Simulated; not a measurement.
# F8Na2Au2, a composed functional: a self-consistent calculation at fixed positions

Program: an electronic-structure code (development build), plane waves with its own PAW datasets. The cell is a slab in vacuum. It was generated, and needn't be a real material.

## Input

Lengths are in Å, energies in eV and positions fractional. Keys for the starting density, mixing and convergence are left out.

```yaml
crystal:
  lattice:
    - [5.572951, 0.0, 0.0]
    - [0.223825, -5.631535, 0.0]
    - [0.0, 0.0, 21.1099621]
  atoms:
    - { symbol: F, position: [0.755128, 0.250222, 0.59258244] }
    - { symbol: F, position: [0.903102, 0.771325, 0.59734651] }
    - { symbol: F, position: [0.423763, 0.912008, 0.59427107] }
    - { symbol: F, position: [0.266392, 0.398433, 0.59424635] }
    - { symbol: F, position: [0.73609, 0.902094, 0.47547653] }
    - { symbol: F, position: [0.921349, 0.403167, 0.47290716] }
    - { symbol: F, position: [0.382211, 0.231263, 0.47630653] }
    - { symbol: F, position: [0.253173, 0.746171, 0.47258452] }
    - { symbol: Na, position: [0.589549, 0.602894, 0.53372246] }
    - { symbol: Na, position: [0.053242, 0.069073, 0.53490047] }
    - { symbol: Au, position: [0.061215, 0.526214, 0.40265349] }
    - { symbol: Au, position: [0.555389, 0.098534, 0.40498284] }
kpoints:
  mp_grid: { grid: [3, 3, 1], shift: [0.0, 0.5, 0.0] }
magnetization:
  spin_polarized: false
scf:
  occupations: { method: cold, width: 0.047 }
  lower_state_search: "off"
hamiltonian:
  pseudopotentials: { kind: paw }
  xc:
    exchange: { pbe: { weight: 1.0, kappa: 0.975, mu: 0.2168 } }
    correlation: pbesol
efield:
  axis: 3
  dipole_correction: true
basis:
  ecutwfc: 420
```

## Result

- Free energy: -35776.2496 eV per cell, -2981.3541 eV per atom (its zero depends on the PAW datasets)
- Energy extrapolated to zero smearing: -35776.2454 eV per cell
- Valence electrons: 112
- k-points at the start of the run: 5
- Spin: not polarised

Electrons near each atom are the smooth valence density's integral over a sphere (radii in Å: F 0.96, Na 1.40, Au 1.40). The spheres may overlap, only waves up to 11 Å⁻¹ are summed, and the values aren't ionic charges.

| Atom | Electrons |
|---|---|
| F 1 | 6.40 |
| F 2 | 6.39 |
| F 3 | 6.38 |
| F 4 | 6.37 |
| F 5 | 6.62 |
| F 6 | 6.72 |
| F 7 | 6.65 |
| F 8 | 6.58 |
| Na 9 | 8.30 |
| Na 10 | 8.32 |
| Au 11 | 17.84 |
| Au 12 | 17.72 |

Long-wave Fourier components of the smooth valence density, as the integral over the cell of the density times exp(-iG·r), in electrons:

| h k l | d, Å | Re | Im |
|---|---|---|---|
| 0 0 1 | 21.110 | -98.9 | -6.14 |
| 0 0 2 | 10.555 | 64.9 | 9.70 |
| 0 0 3 | 7.037 | -23.2 | -9.67 |
| 0 1 0 | 5.631 | -0.12 | -5.71 |
| 1 0 0 | 5.569 | -0.11 | 0.49 |
| 0 1 1 | 5.441 | -4.10 | 7.20 |
| 0 1 -1 | 5.441 | 3.54 | 1.88 |
| 1 0 1 | 5.384 | -1.22 | -0.89 |
| 1 0 -1 | 5.384 | 1.52 | -0.07 |
| 0 0 4 | 5.277 | -11.5 | 7.10 |
| 0 1 2 | 4.969 | 7.28 | -5.71 |
| 0 1 -2 | 4.969 | -4.81 | 2.65 |
| 1 0 2 | 4.925 | 2.14 | 1.01 |
| 1 0 -2 | 4.925 | -2.56 | -0.14 |

This state isn't known to be the ground state.
